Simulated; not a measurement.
# C8Ba4, r2SCAN with spin-orbit coupling: a self-consistent calculation at fixed positions

Program: an electronic-structure code (development build), plane waves with its own PAW datasets. The cell is a known structure type with other elements put in, at an estimated volume. It was generated, and needn't be a real material.

## Input

Lengths are in Å, energies in eV and positions fractional. Keys for the starting density, mixing and convergence are left out.

```yaml
crystal:
  lattice:
    - [6.958839, 0.0, 0.0]
    - [0.0, 4.270383, 0.0]
    - [0.0, 0.0, 8.051024]
  atoms:
    - { symbol: C, position: [0.043, 0.25, 0.174] }
    - { symbol: C, position: [0.457, 0.75, 0.674] }
    - { symbol: C, position: [0.543, 0.25, 0.326] }
    - { symbol: C, position: [0.957, 0.75, 0.826] }
    - { symbol: Ba, position: [0.26029, 0.25, 0.88863] }
    - { symbol: Ba, position: [0.23971, 0.75, 0.38863] }
    - { symbol: Ba, position: [0.76029, 0.25, 0.61137] }
    - { symbol: Ba, position: [0.73971, 0.75, 0.11137] }
    - { symbol: C, position: [0.646, 0.25, 0.9135] }
    - { symbol: C, position: [0.854, 0.75, 0.4135] }
    - { symbol: C, position: [0.146, 0.25, 0.5865] }
    - { symbol: C, position: [0.354, 0.75, 0.0865] }
kpoints:
  mp_grid: { grid: [3, 4, 3], shift: [0.5, 0.5, 0.0] }
magnetization:
  noncollinear: true
  spin_orbit: true
scf:
  occupations: { method: fermi_dirac }
hamiltonian:
  pseudopotentials: { kind: paw_fr }
  xc: r2scan
basis:
  ecutwfc: 500
```

## Result

- Free energy: -25781.5217 eV per cell, -2148.4601 eV per atom (its zero depends on the PAW datasets)
- Energy extrapolated to zero smearing: -25781.2789 eV per cell
- Valence electrons: 72
- k-points at the start of the run: 8
- Spin: spinor wavefunctions, with every site's spin moment under 0.01 μB

Electrons near each atom are the smooth valence density's integral over a sphere (radii in Å: C 1.06, Ba 1.40). The spheres may overlap, only waves up to 11 Å⁻¹ are summed, and the values aren't ionic charges.

| Atom | Electrons |
|---|---|
| C 1 | 3.08 |
| C 2 | 3.08 |
| C 3 | 3.08 |
| C 4 | 3.08 |
| Ba 5 | 7.48 |
| Ba 6 | 7.48 |
| Ba 7 | 7.48 |
| Ba 8 | 7.48 |
| C 9 | 3.20 |
| C 10 | 3.20 |
| C 11 | 3.20 |
| C 12 | 3.20 |

Long-wave Fourier components of the smooth valence density, as its integral over the cell times exp(-iG·r), in electrons:

| h k l | d, Å | Re | Im |
|---|---|---|---|
| 1 0 1 | 5.265 | -2.43 | 0.00 |
| 1 0 -1 | 5.265 | -2.43 | 0.00 |
| 0 0 2 | 4.026 | 2.36 | 0.00 |
| 0 1 1 | 3.772 | 8.59 | 0.00 |
| 0 1 -1 | 3.772 | -8.59 | 0.00 |
| 1 0 2 | 3.485 | 7.57 | 0.00 |
| 1 0 -2 | 3.485 | -7.57 | 0.00 |
| 2 0 0 | 3.479 | -11.3 | 0.00 |
| 1 1 1 | 3.317 | -6.82 | 0.00 |
| 1 1 -1 | 3.317 | -6.82 | 0.00 |
| 1 -1 1 | 3.317 | 6.82 | 0.00 |
| 1 -1 -1 | 3.317 | 6.82 | 0.00 |
| 2 0 1 | 3.194 | -0.77 | 0.00 |
| 2 0 -1 | 3.194 | 0.77 | 0.00 |

A later search on this cell and these settings reached a state 495 meV per atom lower, so the state above isn't the ground state.
